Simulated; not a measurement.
# Sc2Fe2O6, PBE: a self-consistent calculation at fixed positions

Program: an electronic-structure code (development build), plane waves with its own PAW datasets. The cell is a slab in vacuum. It was generated, and needn't be a real material.

## Input

Lengths are in Å, energies in eV and positions fractional. Keys for the starting density, mixing and convergence are left out.

```yaml
crystal:
  lattice:
    - [5.334416, 0.0, 0.0]
    - [2.793301, 4.379248, 0.0]
    - [0.0, 0.0, 16.093842]
  atoms:
    - { symbol: Sc, position: [0.967421, 0.972802, 0.216367] }
    - { symbol: Sc, position: [0.63665, 0.629822, 0.062514] }
    - { symbol: Fe, position: [0.934066, 0.95935, 0.027827] }
    - { symbol: Fe, position: [0.331051, 0.302975, 0.165446] }
    - { symbol: O, position: [0.006602, 0.274691, 0.115234] }
    - { symbol: O, position: [0.667457, 0.981276, 0.127535] }
    - { symbol: O, position: [0.326533, 0.657761, 0.119438] }
    - { symbol: O, position: [0.989913, 0.6179, 0.262104] }
    - { symbol: O, position: [0.567341, 0.365382, 0.276216] }
    - { symbol: O, position: [0.313998, 0.996713, 0.268058] }
kpoints:
  mp_grid: { grid: [4, 4, 1], shift: [0.0, 0.5, 0.0] }
magnetization:
  spin_polarized: false
scf:
  occupations: { method: fermi_dirac }
  lower_state_search: "off"
hamiltonian:
  pseudopotentials: { kind: paw }
  xc: pbe
basis:
  ecutwfc: 420
```

## Result

- Free energy: -16629.7620 eV per cell, -1662.9762 eV per atom (its zero depends on the PAW datasets)
- Energy extrapolated to zero smearing: -16629.4527 eV per cell
- Valence electrons: 90
- k-points at the start of the run: 8
- Spin: not polarised

Electrons near each atom are the smooth valence density's integral over a sphere (radii in Å: Sc 1.40, Fe 1.40, O 0.95). The spheres may overlap, only waves up to 11 Å⁻¹ are summed, and the values aren't ionic charges.

| Atom | Electrons |
|---|---|
| Sc 1 | 9.99 |
| Sc 2 | 10.08 |
| Fe 3 | 15.17 |
| Fe 4 | 16.04 |
| O 5 | 5.61 |
| O 6 | 5.70 |
| O 7 | 5.69 |
| O 8 | 5.42 |
| O 9 | 5.28 |
| O 10 | 5.32 |

Long-wave Fourier components of the smooth valence density, as the integral over the cell of the density times exp(-iG·r), in electrons:

| h k l | d, Å | Re | Im |
|---|---|---|---|
| 0 0 1 | 16.094 | 46.2 | -61.0 |
| 0 0 2 | 8.047 | -11.2 | -42.5 |
| 0 0 3 | 5.365 | -8.61 | -5.82 |
| 1 1 0 | 4.614 | 8.19 | 13.5 |
| 1 0 0 | 4.497 | 7.14 | -1.09 |
| 1 1 1 | 4.435 | 17.7 | 5.38 |
| 1 1 -1 | 4.435 | -2.94 | 6.39 |
| 0 1 0 | 4.379 | 10.3 | -2.43 |
| 1 0 1 | 4.332 | -0.83 | 4.51 |
| 1 0 -1 | 4.332 | 14.1 | 5.83 |
| 0 1 1 | 4.226 | 1.50 | -0.57 |
| 0 1 -1 | 4.226 | 14.9 | 5.79 |
| 0 0 4 | 4.024 | 6.42 | -8.06 |
| 1 1 2 | 4.003 | 14.8 | -5.27 |

This state isn't known to be the ground state. Spin polarisation was switched off, and a magnetic state may lie much lower.
